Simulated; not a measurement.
# F2S2La2, PBE: a self-consistent calculation at fixed positions

Program: an electronic-structure code (development build), plane waves with its own PAW datasets. The cell is a known structure type with other elements put in, at an estimated volume. It was generated, and needn't be a real material.

## Input

Lengths are in Å, energies in eV and positions fractional. Keys for the starting density, mixing and convergence are left out.

```yaml
crystal:
  lattice:
    - [3.945145, 0.0, 0.0]
    - [0.0, 3.945145, 0.0]
    - [0.0, 0.0, 6.896612]
  atoms:
    - { symbol: F, position: [0.75, 0.25, 0.0] }
    - { symbol: F, position: [0.25, 0.75, 0.0] }
    - { symbol: S, position: [0.25, 0.25, 0.6496] }
    - { symbol: S, position: [0.75, 0.75, 0.3504] }
    - { symbol: La, position: [0.25, 0.25, 0.23031] }
    - { symbol: La, position: [0.75, 0.75, 0.76969] }
kpoints:
  mp_grid: { grid: [5, 5, 3], shift: [0.5, 0.5, 0.0] }
magnetization:
  spin_polarized: false
scf:
  occupations: { method: fermi_dirac, width: 0.0158 }
  lower_state_search: "off"
hamiltonian:
  pseudopotentials: { kind: paw }
  xc: pbe
basis:
  ecutwfc: 420
```

## Result

- Free energy: -15933.9252 eV per cell, -2655.6542 eV per atom (its zero depends on the PAW datasets)
- Energy extrapolated to zero smearing: -15933.9252 eV per cell
- Valence electrons: 48
- k-points at the start of the run: 12
- Spin: not polarised

Electrons near each atom are the smooth valence density's integral over a sphere (radii in Å: F 0.96, S 1.32, La 1.40). The spheres may overlap, only waves up to 11 Å⁻¹ are summed, and the values aren't ionic charges.

| Atom | Electrons |
|---|---|
| F 1 | 6.73 |
| F 2 | 6.73 |
| S 3 | 5.47 |
| S 4 | 5.47 |
| La 5 | 8.19 |
| La 6 | 8.19 |

Long-wave Fourier components of the smooth valence density, as its integral over the cell times exp(-iG·r), in electrons:

| h k l | d, Å | Re | Im |
|---|---|---|---|
| 0 0 1 | 6.897 | 9.33 | 0.00 |
| 0 0 2 | 3.448 | -0.02 | 0.00 |
| 0 1 1 | 3.424 | -4.37 | 0.00 |
| 0 1 -1 | 3.424 | 4.37 | 0.00 |
| 1 0 1 | 3.424 | -4.37 | 0.00 |
| 1 0 -1 | 3.424 | 4.37 | 0.00 |
| 1 1 0 | 2.790 | -1.27 | 0.00 |
| 1 -1 0 | 2.790 | 1.27 | 0.00 |
| 0 1 2 | 2.596 | -5.30 | 0.00 |
| 0 1 -2 | 2.596 | 5.30 | 0.00 |
| 1 0 2 | 2.596 | -5.30 | 0.00 |
| 1 0 -2 | 2.596 | 5.30 | 0.00 |
| 1 1 1 | 2.586 | 11.6 | 0.00 |
| 1 1 -1 | 2.586 | 11.6 | 0.00 |

This state isn't known to be the ground state.
